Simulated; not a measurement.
# Al2Sn2La3, PBEsol: a self-consistent calculation at fixed positions

Program: an electronic-structure code (development build), plane waves with its own PAW datasets. The cell is a known structure type with other elements put in, at an estimated volume. It was generated, and needn't be a real material.

## Input

Lengths are in Å, energies in eV and positions fractional. Keys for the starting density, mixing and convergence are left out.

```yaml
crystal:
  lattice:
    - [0.0, 0.0, 5.131034]
    - [4.507069, 0.0, 0.0]
    - [2.253535, 10.121774, -2.565517]
  atoms:
    - { symbol: Al, position: [0.4378, 0.0622, 0.8756] }
    - { symbol: Al, position: [0.5622, 0.9378, 0.1244] }
    - { symbol: Sn, position: [0.3629, 0.6371, 0.7258] }
    - { symbol: Sn, position: [0.6371, 0.3629, 0.2742] }
    - { symbol: La, position: [0.0, 0.5, 0.0] }
    - { symbol: La, position: [0.1829, 0.8171, 0.3658] }
    - { symbol: La, position: [0.8171, 0.1829, 0.6342] }
kpoints:
  mp_grid: { grid: [4, 4, 2], shift: [0.0, 0.0, 0.5] }
magnetization:
  spin_polarized: false
scf:
  occupations: { method: fermi_dirac }
  lower_state_search: "off"
hamiltonian:
  pseudopotentials: { kind: paw }
  xc: pbesol
basis:
  ecutwfc: 420
```

## Result

- Free energy: -31435.9321 eV per cell, -4490.8474 eV per atom (its zero depends on the PAW datasets)
- Energy extrapolated to zero smearing: -31435.8152 eV per cell
- Valence electrons: 67
- k-points at the start of the run: 16
- Spin: not polarised

Electrons near each atom are the smooth valence density's integral over a sphere (radii in Å: Al 1.40, Sn 1.40, La 1.40). The spheres may overlap, only waves up to 11 Å⁻¹ are summed, and the values aren't ionic charges.

| Atom | Electrons |
|---|---|
| Al 1 | 2.03 |
| Al 2 | 2.03 |
| Sn 3 | 12.31 |
| Sn 4 | 12.31 |
| La 5 | 8.08 |
| La 6 | 8.09 |
| La 7 | 8.09 |

Long-wave Fourier components of the smooth valence density, as its integral over the cell times exp(-iG·r), in electrons:

| h k l | d, Å | Re | Im |
|---|---|---|---|
| 0 0 1 | 10.122 | -3.52 | 0.00 |
| 0 0 2 | 5.061 | -16.0 | 0.00 |
| 1 0 0 | 4.974 | -4.59 | 0.00 |
| 1 0 -1 | 4.974 | -4.59 | 0.00 |
| 0 1 0 | 4.399 | -12.3 | 0.00 |
| 0 1 1 | 4.399 | -12.3 | 0.00 |
| 1 0 1 | 4.084 | 10.9 | 0.00 |
| 1 0 -2 | 4.084 | 10.9 | 0.00 |
| 0 1 2 | 3.748 | 1.61 | 0.00 |
| 0 1 -1 | 3.748 | 1.61 | 0.00 |
| 1 1 0 | 3.386 | 21.2 | 0.00 |
| 1 -1 -1 | 3.386 | 21.2 | 0.00 |
| 0 0 3 | 3.374 | 19.4 | 0.00 |
| 1 1 1 | 3.211 | -13.7 | 0.00 |

This state isn't known to be the ground state.
